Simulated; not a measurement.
# Eu2O2Cl2, a composed functional: a self-consistent calculation at fixed positions

Program: an electronic-structure code (development build), plane waves with its own PAW datasets. The cell is a known structure type with other elements put in, at an estimated volume. It was generated, and needn't be a real material.

## Input

Lengths are in Å, energies in eV and positions fractional. Keys for the starting density, mixing and convergence are left out.

```yaml
crystal:
  lattice:
    - [3.849613, 0.0, 0.0]
    - [0.0, 3.849613, 0.0]
    - [0.0, 0.0, 7.86306]
  atoms:
    - { symbol: Eu, position: [0.0, 0.5, 0.145], spin: 7.0 }
    - { symbol: Eu, position: [0.5, 0.0, 0.855], spin: 7.0 }
    - { symbol: O, position: [0.0, 0.0, 0.0] }
    - { symbol: O, position: [0.5, 0.5, 0.0] }
    - { symbol: Cl, position: [0.0, 0.5, 0.66] }
    - { symbol: Cl, position: [0.5, 0.0, 0.34] }
kpoints:
  mp_grid: { grid: [5, 5, 3], shift: [0, 0, 0] }
magnetization:
  spin_polarized: true
scf:
  occupations: { method: fermi_dirac }
hamiltonian:
  pseudopotentials: { kind: paw }
  xc: { exchange: pbe, correlation: pbe, exx: { coeff: 0.164 } }
basis:
  ecutwfc: 420
```

## Result

- Free energy: -20839.2806 eV per cell, -3473.2134 eV per atom (its zero depends on the PAW datasets)
- Energy extrapolated to zero smearing: -20839.2806 eV per cell
- Valence electrons: 60
- k-points at the start of the run: 12
- Spin: collinear
- Total spin moment of the cell: about 12.0 μB

Electrons near each atom are the smooth valence density's integral over a sphere (radii in Å: Eu 1.40, O 0.95, Cl 1.28). The spheres may overlap, only waves up to 11 Å⁻¹ are summed, and the values aren't ionic charges. The spin moments are the program's own, from other spheres that don't overlap.

| Atom | Electrons | Spin moment, μB |
|---|---|---|
| Eu 1 | 14.77 | 5.86 |
| Eu 2 | 14.77 | 5.86 |
| O 3 | 5.81 | -0.06 |
| O 4 | 5.81 | -0.06 |
| Cl 5 | 6.23 | -0.01 |
| Cl 6 | 6.23 | -0.01 |

Long-wave Fourier components of the smooth valence density, as its integral over the cell times exp(-iG·r), in electrons:

| h k l | d, Å | Re | Im |
|---|---|---|---|
| 0 0 1 | 7.863 | 23.4 | 0.00 |
| 0 0 2 | 3.932 | 0.72 | 0.00 |
| 0 1 1 | 3.458 | 0.00 | 9.65 |
| 0 1 -1 | 3.458 | 0.00 | -9.65 |
| 1 0 1 | 3.458 | 0.00 | -9.65 |
| 1 0 -1 | 3.458 | 0.00 | 9.65 |
| 0 1 2 | 2.751 | 0.00 | 22.7 |
| 0 1 -2 | 2.751 | 0.00 | -22.7 |
| 1 0 2 | 2.751 | 0.00 | -22.7 |
| 1 0 -2 | 2.751 | 0.00 | 22.7 |
| 1 1 0 | 2.722 | -14.8 | 0.00 |
| 1 -1 0 | 2.722 | -14.8 | 0.00 |
| 0 0 3 | 2.621 | -1.66 | 0.00 |
| 1 1 1 | 2.572 | 0.99 | 0.00 |

This state isn't known to be the ground state.
